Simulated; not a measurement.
# SiB2, r2SCAN: a self-consistent calculation at fixed positions

Program: an electronic-structure code (development build), plane waves with its own PAW datasets. The cell is disordered. It was generated, and needn't be a real material.

## Input

Lengths are in Å, energies in eV and positions fractional. Keys for the starting density, mixing and convergence are left out.

```yaml
crystal:
  lattice:
    - [3.000596, 0.274049, -0.284951]
    - [-0.361696, 2.766399, 0.113173]
    - [-0.974477, -0.712019, 3.203572]
  atoms:
    - { symbol: Si, position: [0.135949, 0.425936, 0.471164] }
    - { symbol: B, position: [0.774388, 0.101653, 0.810557] }
    - { symbol: B, position: [0.49751, 0.750218, 0.13177] }
kpoints:
  mp_grid: { grid: [6, 6, 6], shift: [0.0, 0.5, 0.5] }
magnetization:
  spin_polarized: false
scf:
  occupations: { method: fermi_dirac }
  lower_state_search: "off"
hamiltonian:
  pseudopotentials: { kind: paw }
  xc: r2scan
basis:
  ecutwfc: 500
```

## Result

- Free energy: -948.4123 eV per cell, -316.1374 eV per atom (its zero depends on the PAW datasets)
- Energy extrapolated to zero smearing: -948.4018 eV per cell
- Valence electrons: 10
- k-points at the start of the run: 108
- Spin: not polarised

Electrons near each atom are the smooth valence density's integral over a sphere (radii in Å: Si 1.40, B 1.15). The spheres may overlap, only waves up to 11 Å⁻¹ are summed, and the values aren't ionic charges.

| Atom | Electrons |
|---|---|
| Si 1 | 4.12 |
| B 2 | 2.92 |
| B 3 | 2.92 |

Long-wave Fourier components of the smooth valence density, as its integral over the cell times exp(-iG·r), in electrons:

| h k l | d, Å | Re | Im |
|---|---|---|---|
| 0 0 1 | 3.113 | 0.36 | 0.07 |
| 1 0 0 | 2.773 | -0.47 | 0.54 |
| 0 1 0 | 2.753 | 0.15 | 0.08 |
| 1 0 -1 | 2.664 | -0.03 | 0.04 |
| 0 1 -1 | 2.249 | -0.54 | -0.16 |
| 1 -1 0 | 2.062 | -0.27 | 1.07 |
| 1 1 -1 | 1.953 | 0.63 | -0.40 |
| 0 1 1 | 1.915 | 0.65 | 0.49 |
| 1 -1 -1 | 1.878 | -0.05 | 0.65 |
| 1 1 0 | 1.861 | 0.35 | -0.15 |
| 1 0 1 | 1.752 | -0.16 | 0.13 |
| 1 0 -2 | 1.671 | -0.01 | 0.03 |
| 1 -1 1 | 1.595 | -0.10 | 0.23 |
| 0 0 2 | 1.556 | -0.28 | -0.10 |

This state isn't known to be the ground state.
